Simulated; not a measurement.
# RbI3Sn, PBE: a self-consistent calculation at fixed positions

Program: an electronic-structure code (development build), plane waves with its own PAW datasets. The cell is a known structure type with other elements put in, then strained and with its atoms displaced. It was generated, and needn't be a real material.

## Input

Lengths are in Å, energies in eV and positions fractional. Keys for the starting density, mixing and convergence are left out.

```yaml
crystal:
  lattice:
    - [6.08426, -0.188694, -0.028301]
    - [-0.188694, 6.240644, 0.138685]
    - [-0.028301, 0.138685, 6.300593]
  atoms:
    - { symbol: Rb, position: [0.019191, 0.999089, 0.00015] }
    - { symbol: I, position: [0.008067, 0.491674, 0.506605] }
    - { symbol: I, position: [0.495758, 0.986553, 0.498238] }
    - { symbol: I, position: [0.47659, 0.498912, 0.985927] }
    - { symbol: Sn, position: [0.504091, 0.517384, 0.505909] }
kpoints:
  mp_grid: { grid: [3, 3, 3], shift: [0.0, 0.5, 0.0] }
magnetization:
  spin_polarized: false
scf:
  occupations: { method: fermi_dirac }
  lower_state_search: "off"
hamiltonian:
  pseudopotentials: { kind: paw }
  xc: pbe
basis:
  ecutwfc: 420
```

## Result

- Free energy: -31834.7685 eV per cell, -6366.9537 eV per atom (its zero depends on the PAW datasets)
- Energy extrapolated to zero smearing: -31834.7685 eV per cell
- Valence electrons: 74
- k-points at the start of the run: 14
- Spin: not polarised

Electrons near each atom are the smooth valence density's integral over a sphere (radii in Å: Rb 1.40, I 1.40, Sn 1.40). The spheres may overlap, only waves up to 11 Å⁻¹ are summed, and the values aren't ionic charges.

| Atom | Electrons |
|---|---|
| Rb 1 | 7.41 |
| I 2 | 15.10 |
| I 3 | 15.12 |
| I 4 | 15.09 |
| Sn 5 | 12.04 |

Long-wave Fourier components of the smooth valence density, as the integral over the cell of the density times exp(-iG·r), in electrons:

| h k l | d, Å | Re | Im |
|---|---|---|---|
| 0 0 1 | 6.296 | -19.8 | 2.20 |
| 0 1 0 | 6.227 | -19.7 | 1.71 |
| 1 0 0 | 6.076 | -19.5 | -3.86 |
| 0 1 1 | 4.528 | 3.21 | -3.90 |
| 1 -1 0 | 4.487 | 3.07 | 4.08 |
| 1 0 -1 | 4.388 | 3.12 | -1.05 |
| 1 0 1 | 4.356 | 3.48 | -2.72 |
| 0 1 -1 | 4.333 | 3.10 | 0.61 |
| 1 1 0 | 4.222 | 2.86 | -1.52 |
| 1 -1 -1 | 3.720 | 31.4 | -2.74 |
| 1 -1 1 | 3.592 | 30.2 | -0.66 |
| 1 1 1 | 3.547 | 30.0 | 4.71 |
| 1 1 -1 | 3.467 | 29.8 | 2.69 |
| 0 0 2 | 3.148 | 44.2 | 0.62 |

This state isn't known to be the ground state.
